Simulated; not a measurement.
# As2SrRu2, PBE: a self-consistent calculation at fixed positions

Program: an electronic-structure code (development build), plane waves with its own PAW datasets. The cell is a known structure type with other elements put in, at an estimated volume. It was generated, and needn't be a real material.

## Input

Lengths are in Å, energies in eV and positions fractional. Keys for the starting density, mixing and convergence are left out.

```yaml
crystal:
  lattice:
    - [0.0, 4.02042, 0.0]
    - [4.02042, 0.0, 0.0]
    - [2.01021, 2.01021, -6.151433]
  atoms:
    - { symbol: As, position: [0.3525, 0.3525, 0.295] }
    - { symbol: As, position: [0.6475, 0.6475, 0.705] }
    - { symbol: Sr, position: [0.0, 0.0, 0.0] }
    - { symbol: Ru, position: [0.75, 0.25, 0.5] }
    - { symbol: Ru, position: [0.25, 0.75, 0.5] }
kpoints:
  mp_grid: { grid: [5, 5, 3], shift: [0.0, 0.0, 0.5] }
magnetization:
  spin_polarized: false
scf:
  occupations: { method: fermi_dirac }
  lower_state_search: "off"
hamiltonian:
  pseudopotentials: { kind: paw }
  xc: pbe
basis:
  ecutwfc: 420
```

## Result

- Free energy: -25016.8691 eV per cell, -5003.3738 eV per atom (its zero depends on the PAW datasets)
- Energy extrapolated to zero smearing: -25016.8335 eV per cell
- Valence electrons: 72
- k-points at the start of the run: 24
- Spin: not polarised

Electrons near each atom are the smooth valence density's integral over a sphere (radii in Å: As 1.40, Sr 1.40, Ru 1.40). The spheres may overlap, only waves up to 11 Å⁻¹ are summed, and the values aren't ionic charges.

| Atom | Electrons |
|---|---|
| As 1 | 14.67 |
| As 2 | 14.67 |
| Sr 3 | 8.01 |
| Ru 4 | 15.55 |
| Ru 5 | 15.55 |

Long-wave Fourier components of the smooth valence density, as its integral over the cell times exp(-iG·r), in electrons:

| h k l | d, Å | Re | Im |
|---|---|---|---|
| 0 0 1 | 6.151 | -27.8 | 0.00 |
| 0 1 0 | 3.821 | -7.98 | 0.00 |
| 0 1 1 | 3.821 | -7.98 | 0.00 |
| 1 0 0 | 3.821 | -7.98 | 0.00 |
| 1 0 1 | 3.821 | -7.98 | 0.00 |
| 0 0 2 | 3.076 | 7.08 | 0.00 |
| 0 1 2 | 2.871 | 22.5 | 0.00 |
| 0 1 -1 | 2.871 | 22.5 | 0.00 |
| 1 0 2 | 2.871 | 22.5 | 0.00 |
| 1 0 -1 | 2.871 | 22.5 | 0.00 |
| 1 1 1 | 2.843 | 5.36 | 0.00 |
| 1 -1 0 | 2.843 | 5.36 | 0.00 |
| 1 1 0 | 2.581 | 15.4 | 0.00 |
| 1 1 2 | 2.581 | 15.4 | 0.00 |

This state isn't known to be the ground state.
